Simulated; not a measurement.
# Ti2As2Te2, PBEsol: a self-consistent calculation at fixed positions

Program: an electronic-structure code (development build), plane waves with its own PAW datasets. The cell is strained, with displaced atoms. It was generated, and needn't be a real material.

## Input

Lengths are in Å, energies in eV and positions fractional. Keys for the starting density, mixing and convergence are left out.

```yaml
crystal:
  lattice:
    - [0.070613, 5.35213, -0.122642]
    - [3.561959, 0.048065, 0.035191]
    - [1.753281, 2.84956, -6.674664]
  atoms:
    - { symbol: Ti, position: [0.130441, 0.595536, 0.739712] }
    - { symbol: Ti, position: [0.885759, 0.391763, 0.259567] }
    - { symbol: As, position: [0.292477, 0.9277, 0.018039] }
    - { symbol: As, position: [0.750201, 0.981995, 0.98124] }
    - { symbol: Te, position: [0.29885, 0.350352, 0.434389] }
    - { symbol: Te, position: [0.64034, 0.781698, 0.608565] }
kpoints:
  mp_grid: { grid: [4, 5, 3], shift: [0.0, 0.0, 0.0] }
magnetization:
  spin_polarized: false
scf:
  occupations: { method: fermi_dirac }
  lower_state_search: "off"
hamiltonian:
  pseudopotentials: { kind: paw }
  xc: pbesol
basis:
  ecutwfc: 420
```

## Result

- Free energy: -28379.1093 eV per cell, -4729.8516 eV per atom (its zero depends on the PAW datasets)
- Energy extrapolated to zero smearing: -28379.0701 eV per cell
- Valence electrons: 86
- k-points at the start of the run: 31
- Spin: not polarised

Electrons near each atom are the smooth valence density's integral over a sphere (radii in Å: Ti 1.40, As 1.40, Te 1.40). The spheres may overlap, only waves up to 11 Å⁻¹ are summed, and the values aren't ionic charges.

| Atom | Electrons |
|---|---|
| Ti 1 | 11.04 |
| Ti 2 | 10.70 |
| As 3 | 14.06 |
| As 4 | 14.09 |
| Te 5 | 14.28 |
| Te 6 | 14.23 |

Long-wave Fourier components of the smooth valence density, as its integral over the cell times exp(-iG·r), in electrons:

| h k l | d, Å | Re | Im |
|---|---|---|---|
| 0 0 1 | 6.625 | 1.91 | 3.30 |
| 1 0 1 | 5.039 | 5.19 | 0.17 |
| 1 0 0 | 4.881 | -1.38 | -2.58 |
| 1 0 2 | 3.484 | -8.87 | 0.70 |
| 0 1 0 | 3.456 | 3.59 | 7.34 |
| 0 1 1 | 3.421 | 6.32 | 9.23 |
| 1 0 -1 | 3.331 | 4.82 | 6.32 |
| 0 0 2 | 3.312 | 14.3 | -2.51 |
| 1 1 1 | 3.002 | 1.66 | -6.57 |
| 1 -1 0 | 2.927 | -4.89 | 13.7 |
| 0 1 -1 | 2.800 | 38.1 | 2.12 |
| 0 1 2 | 2.745 | 40.0 | -2.50 |
| 1 1 2 | 2.743 | -13.8 | 7.00 |
| 1 1 0 | 2.725 | -14.0 | 3.12 |

This state isn't known to be the ground state.
